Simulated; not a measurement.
# KScS2, a composed functional: a self-consistent calculation at fixed positions

Program: an electronic-structure code (development build), plane waves with its own PAW datasets. The cell is strained, with displaced atoms. It was generated, and needn't be a real material.

## Input

Lengths are in Å, energies in eV and positions fractional. Keys for the starting density, mixing and convergence are left out.

```yaml
crystal:
  lattice:
    - [3.696267, 0.017826, 0.099894]
    - [-1.832696, 3.375135, -0.149732]
    - [0.179494, -2.474935, 7.122832]
  atoms:
    - { symbol: K, position: [0.99423, 0.026254, 0.008192] }
    - { symbol: Sc, position: [0.502346, 0.991504, 0.489908] }
    - { symbol: S, position: [0.22281, 0.438388, 0.698271] }
    - { symbol: S, position: [0.749857, 0.527196, 0.304943] }
kpoints:
  mp_grid: { grid: [3, 4, 2], shift: [0, 0, 0] }
magnetization:
  spin_polarized: false
scf:
  occupations: { method: fermi_dirac, width: 0.0264 }
hamiltonian:
  pseudopotentials: { kind: paw }
  xc:
    exchange: hjs_pbesol
    correlation: pbesol
    exx: { coeff: 0.247, omega: 0.275 }
basis:
  ecutwfc: 420
```

## Result

The hybrid ran on the mesh above. Its free energy and density were then corrected to a 6×6×3 mesh, by adding the change that a PBEsol run showed between the two meshes.

- Free energy: -5430.0388 eV per cell, -1357.5097 eV per atom (its zero depends on the PAW datasets)
- Valence electrons: 32
- k-points at the start of the run: 14
- Spin: not polarised

Electrons near each atom are the smooth valence density's integral over a sphere (radii in Å: K 1.40, Sc 1.40, S 1.32). The spheres may overlap, only waves up to 11 Å⁻¹ are summed, and the values aren't ionic charges.

| Atom | Electrons |
|---|---|
| K 1 | 7.91 |
| Sc 2 | 9.54 |
| S 3 | 5.41 |
| S 4 | 5.49 |

Long-wave Fourier components of the smooth valence density, as its integral over the cell times exp(-iG·r), in electrons:

| h k l | d, Å | Re | Im |
|---|---|---|---|
| 0 0 1 | 7.039 | -5.25 | -0.94 |
| 0 0 2 | 3.519 | 7.28 | 0.40 |
| 0 1 -1 | 3.369 | -0.91 | -0.54 |
| 1 0 0 | 3.227 | -0.67 | 0.36 |
| 0 1 0 | 3.163 | 6.09 | -1.15 |
| 1 -1 1 | 3.151 | 5.89 | 0.94 |
| 1 -1 0 | 3.151 | -0.08 | 1.46 |
| 1 0 -1 | 3.096 | 6.08 | -0.58 |
| 0 1 -2 | 2.928 | 15.8 | -0.13 |
| 1 0 1 | 2.795 | 14.9 | 0.54 |
| 1 -1 2 | 2.663 | 0.79 | 0.04 |
| 1 -1 -1 | 2.662 | 13.4 | 0.35 |
| 0 1 1 | 2.563 | 1.07 | -1.30 |
| 1 0 -2 | 2.556 | 1.01 | 1.58 |

This state isn't known to be the ground state.
